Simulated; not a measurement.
# Au4Pb2As4, r2SCAN: a self-consistent calculation at fixed positions

Program: an electronic-structure code (development build), plane waves with its own PAW datasets. The cell is a known structure type with other elements put in, at an estimated volume, with no exact symmetry. It was generated, and needn't be a real material.

## Input

Lengths are in Å, energies in eV and positions fractional. Keys for the starting density, mixing and convergence are left out.

```yaml
crystal:
  lattice:
    - [3.14006318, -0.01343067, -0.02775407]
    - [1.59362602, -5.62341633, -0.05368993]
    - [0.09620385, -0.07855353, -10.92507594]
  atoms:
    - { symbol: Au, position: [0.240945, 0.551933, 0.751778] }
    - { symbol: Au, position: [0.769053, 0.456151, 0.243981] }
    - { symbol: Au, position: [0.99482, 0.003, 0.995821] }
    - { symbol: Au, position: [0.006785, 0.990354, 0.502963] }
    - { symbol: Pb, position: [0.468576, 0.047045, 0.753846] }
    - { symbol: Pb, position: [0.510202, 0.953257, 0.251464] }
    - { symbol: As, position: [0.200223, 0.609924, 0.95348] }
    - { symbol: As, position: [0.779384, 0.414462, 0.458842] }
    - { symbol: As, position: [0.781715, 0.39679, 0.047766] }
    - { symbol: As, position: [0.217613, 0.592801, 0.537837] }
kpoints:
  mp_grid: { grid: [6, 3, 2], shift: [0.0, 0.5, 0.0] }
magnetization:
  spin_polarized: false
scf:
  occupations: { method: gaussian, width: 0.0568 }
  lower_state_search: "off"
hamiltonian:
  pseudopotentials: { kind: paw }
  xc: r2scan
basis:
  ecutwfc: 500
```

## Result

- Free energy: -95949.0824 eV per cell, -9594.9082 eV per atom (its zero depends on the PAW datasets)
- Energy extrapolated to zero smearing: -95949.0795 eV per cell
- Valence electrons: 164
- k-points at the start of the run: 20
- Spin: not polarised

Electrons near each atom are the smooth valence density's integral over a sphere (radii in Å: Au 1.40, Pb 1.40, As 1.40). The spheres may overlap, only waves up to 11 Å⁻¹ are summed, and the values aren't ionic charges.

| Atom | Electrons |
|---|---|
| Au 1 | 18.22 |
| Au 2 | 18.27 |
| Au 3 | 18.21 |
| Au 4 | 18.11 |
| Pb 5 | 12.05 |
| Pb 6 | 12.04 |
| As 7 | 15.13 |
| As 8 | 15.27 |
| As 9 | 15.18 |
| As 10 | 15.43 |

Long-wave Fourier components of the smooth valence density, as its integral over the cell times exp(-iG·r), in electrons:

| h k l | d, Å | Re | Im |
|---|---|---|---|
| 0 0 1 | 10.923 | 0.74 | 0.43 |
| 0 1 0 | 5.616 | -19.5 | 2.40 |
| 0 0 2 | 5.462 | 22.0 | 0.44 |
| 0 1 1 | 5.024 | -9.74 | -0.17 |
| 0 1 -1 | 4.966 | 12.1 | -2.93 |
| 0 1 2 | 3.943 | 2.47 | 2.17 |
| 0 1 -2 | 3.888 | 7.31 | -0.52 |
| 0 0 3 | 3.641 | -4.74 | 1.08 |
| 0 1 3 | 3.075 | -10.5 | 1.72 |
| 0 1 -3 | 3.036 | 18.3 | -3.07 |
| 1 1 0 | 3.030 | 29.2 | -0.69 |
| 1 0 0 | 3.017 | 19.8 | -0.85 |
| 1 1 1 | 2.936 | -34.0 | 1.41 |
| 1 0 1 | 2.918 | 36.0 | 1.62 |

This state isn't known to be the ground state.
